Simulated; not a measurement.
# Rb2Hg2N6O11Cl, r2SCAN: a self-consistent calculation at fixed positions

Program: an electronic-structure code (development build), plane waves with its own PAW datasets. The cell is a crystal's, with a point defect. It was generated, and needn't be a real material.

## Input

Lengths are in Å, energies in eV and positions fractional. Keys for the starting density, mixing and convergence are left out.

```yaml
crystal:
  lattice:
    - [5.671038, 0.095884, -5.514399]
    - [0.126579, 5.657284, 0.030694]
    - [5.543371, 0.157273, 5.386731]
  atoms:
    - { symbol: Rb, position: [0.001958, 0.999474, 0.999368] }
    - { symbol: Rb, position: [0.50234, 0.996938, 0.499402] }
    - { symbol: Hg, position: [0.002778, 0.499483, 0.502943] }
    - { symbol: Hg, position: [0.502788, 0.498425, 0.997819] }
    - { symbol: "N", position: [0.248255, 0.500151, 0.749939] }
    - { symbol: "N", position: [0.749978, 0.497317, 0.251347] }
    - { symbol: "N", position: [0.997357, 0.002098, 0.497044] }
    - { symbol: "N", position: [0.49798, 0.004711, 0.999346] }
    - { symbol: "N", position: [0.250272, 0.49894, 0.248893] }
    - { symbol: "N", position: [0.746035, 0.499674, 0.750201] }
    - { symbol: O, position: [0.251464, 0.239098, 0.750445] }
    - { symbol: O, position: [0.753686, 0.23899, 0.250766] }
    - { symbol: Cl, position: [0.249708, 0.764059, 0.749875] }
    - { symbol: O, position: [0.749207, 0.758342, 0.250189] }
    - { symbol: O, position: [0.126572, 0.002385, 0.371655] }
    - { symbol: O, position: [0.629376, 0.996651, 0.871213] }
    - { symbol: O, position: [0.372917, 0.002012, 0.128917] }
    - { symbol: O, position: [0.873557, 0.003402, 0.631168] }
    - { symbol: O, position: [0.119912, 0.505242, 0.12147] }
    - { symbol: O, position: [0.625591, 0.502105, 0.619185] }
    - { symbol: O, position: [0.379843, 0.503358, 0.38128] }
    - { symbol: O, position: [0.879532, 0.497351, 0.881222] }
kpoints:
  mp_grid: { grid: [3, 3, 3], shift: [0.5, 0.5, 0.5] }
magnetization:
  spin_polarized: false
scf:
  occupations: { method: gaussian, width: 0.0897 }
  lower_state_search: "off"
hamiltonian:
  pseudopotentials: { kind: paw }
  xc: r2scan
total_charge: 2
basis:
  ecutwfc: 500
```

## Result

- Free energy: -43816.7577 eV per cell, -1991.6708 eV per atom (its zero depends on the PAW datasets)
- Energy extrapolated to zero smearing: -43816.6860 eV per cell
- Valence electrons: 159
- k-points at the start of the run: 14
- Spin: not polarised

Electrons near each atom are the smooth valence density's integral over a sphere (radii in Å: Rb 1.40, Hg 1.40, N 1.02, O 0.95, Cl 1.28). The spheres may overlap, only waves up to 11 Å⁻¹ are summed, and the values aren't ionic charges.

| Atom | Electrons |
|---|---|
| Rb 1 | 7.44 |
| Rb 2 | 7.44 |
| Hg 3 | 18.39 |
| Hg 4 | 18.38 |
| N 5 | 5.16 |
| N 6 | 4.72 |
| N 7 | 4.99 |
| N 8 | 4.97 |
| N 9 | 4.77 |
| N 10 | 4.82 |
| O 11 | 5.44 |
| O 12 | 5.43 |
| Cl 13 | 6.79 |
| O 14 | 5.41 |
| O 15 | 5.52 |
| O 16 | 5.48 |
| O 17 | 5.52 |
| O 18 | 5.50 |
| O 19 | 5.45 |
| O 20 | 5.50 |
| O 21 | 5.42 |
| O 22 | 5.40 |

Long-wave Fourier components of the smooth valence density, as its integral over the cell times exp(-iG·r), in electrons:

| h k l | d, Å | Re | Im |
|---|---|---|---|
| 1 0 0 | 7.905 | 0.22 | -0.28 |
| 0 0 1 | 7.722 | -0.02 | 1.04 |
| 0 1 0 | 5.653 | -27.8 | -0.20 |
| 1 0 1 | 5.602 | -27.5 | 0.22 |
| 1 0 -1 | 5.449 | -28.2 | 0.28 |
| 1 1 0 | 4.650 | -0.09 | -0.34 |
| 0 1 1 | 4.649 | 0.35 | -0.58 |
| 1 -1 0 | 4.548 | 0.19 | 0.12 |
| 0 1 -1 | 4.478 | -0.23 | 0.19 |
| 1 1 1 | 4.072 | 14.6 | -0.51 |
| 2 0 0 | 3.953 | 14.6 | -1.09 |
| 1 -1 -1 | 3.946 | 13.7 | -1.81 |
| 1 1 -1 | 3.900 | 13.5 | 0.66 |
| 1 -1 1 | 3.892 | 14.1 | -0.81 |

This state isn't known to be the ground state.
